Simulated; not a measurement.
# S8Ba5Se, a composed functional: a self-consistent calculation at fixed positions

Program: an electronic-structure code (development build), plane waves with its own PAW datasets. The cell is a known structure type with other elements put in, at an estimated volume. It was generated, and needn't be a real material.

## Input

Lengths are in Å, energies in eV and positions fractional. Keys for the starting density, mixing and convergence are left out.

```yaml
crystal:
  lattice:
    - [0.0, 3.862629, 0.0]
    - [9.988309, -1.931315, 0.0]
    - [2.457654, 0.0, -9.421593]
  atoms:
    - { symbol: S, position: [0.2406, 0.4812, 0.8409] }
    - { symbol: S, position: [0.7594, 0.5188, 0.1591] }
    - { symbol: Ba, position: [0.0, 0.0, 0.0] }
    - { symbol: Ba, position: [0.2947, 0.5894, 0.3356] }
    - { symbol: Ba, position: [0.7053, 0.4106, 0.6644] }
    - { symbol: S, position: [0.5749, 0.1498, 0.8441] }
    - { symbol: S, position: [0.4251, 0.8502, 0.1559] }
    - { symbol: Ba, position: [0.3408, 0.6816, 0.9839] }
    - { symbol: Ba, position: [0.6592, 0.3184, 0.0161] }
    - { symbol: Se, position: [0.5, 0.0, 0.5] }
    - { symbol: S, position: [0.1712, 0.3424, 0.5111] }
    - { symbol: S, position: [0.8288, 0.6576, 0.4889] }
    - { symbol: S, position: [0.0885, 0.177, 0.166] }
    - { symbol: S, position: [0.9115, 0.823, 0.834] }
kpoints:
  mp_grid: { grid: [5, 2, 2], shift: [0.5, 0.0, 0.0] }
magnetization:
  spin_polarized: false
scf:
  occupations: { method: fermi_dirac }
  lower_state_search: "off"
hamiltonian:
  pseudopotentials: { kind: paw }
  xc: { exchange: b88, correlation: lyp }
basis:
  ecutwfc: 420
```

## Result

- Free energy: -42571.4455 eV per cell, -3040.8175 eV per atom (its zero depends on the PAW datasets)
- Energy extrapolated to zero smearing: -42571.0787 eV per cell
- Valence electrons: 114
- k-points at the start of the run: 12
- Spin: not polarised

Electrons near each atom are the smooth valence density's integral over a sphere (radii in Å: S 1.32, Ba 1.40, Se 1.40). The spheres may overlap, only waves up to 11 Å⁻¹ are summed, and the values aren't ionic charges.

| Atom | Electrons |
|---|---|
| S 1 | 5.49 |
| S 2 | 5.49 |
| Ba 3 | 7.75 |
| Ba 4 | 7.73 |
| Ba 5 | 7.73 |
| S 6 | 5.47 |
| S 7 | 5.47 |
| Ba 8 | 7.76 |
| Ba 9 | 7.76 |
| Se 10 | 14.39 |
| S 11 | 5.38 |
| S 12 | 5.38 |
| S 13 | 5.37 |
| S 14 | 5.37 |

Long-wave Fourier components of the smooth valence density, as its integral over the cell times exp(-iG·r), in electrons:

| h k l | d, Å | Re | Im |
|---|---|---|---|
| 0 1 0 | 9.665 | -3.84 | 0.00 |
| 0 0 1 | 9.422 | 8.65 | 0.00 |
| 0 1 1 | 7.802 | 6.31 | 0.00 |
| 0 1 -1 | 6.029 | -6.98 | 0.00 |
| 0 2 0 | 4.832 | 13.9 | 0.00 |
| 0 2 1 | 4.822 | -24.4 | 0.00 |
| 0 1 2 | 4.731 | 6.08 | 0.00 |
| 0 0 2 | 4.711 | 23.3 | 0.00 |
| 0 2 -1 | 3.917 | -4.58 | 0.00 |
| 0 2 2 | 3.901 | 16.4 | 0.00 |
| 0 1 -2 | 3.868 | 19.9 | 0.00 |
| 1 -1 0 | 3.788 | -11.8 | 0.00 |
| 1 0 0 | 3.788 | -11.8 | 0.00 |
| 1 0 1 | 3.576 | 3.11 | 0.00 |

This state isn't known to be the ground state.
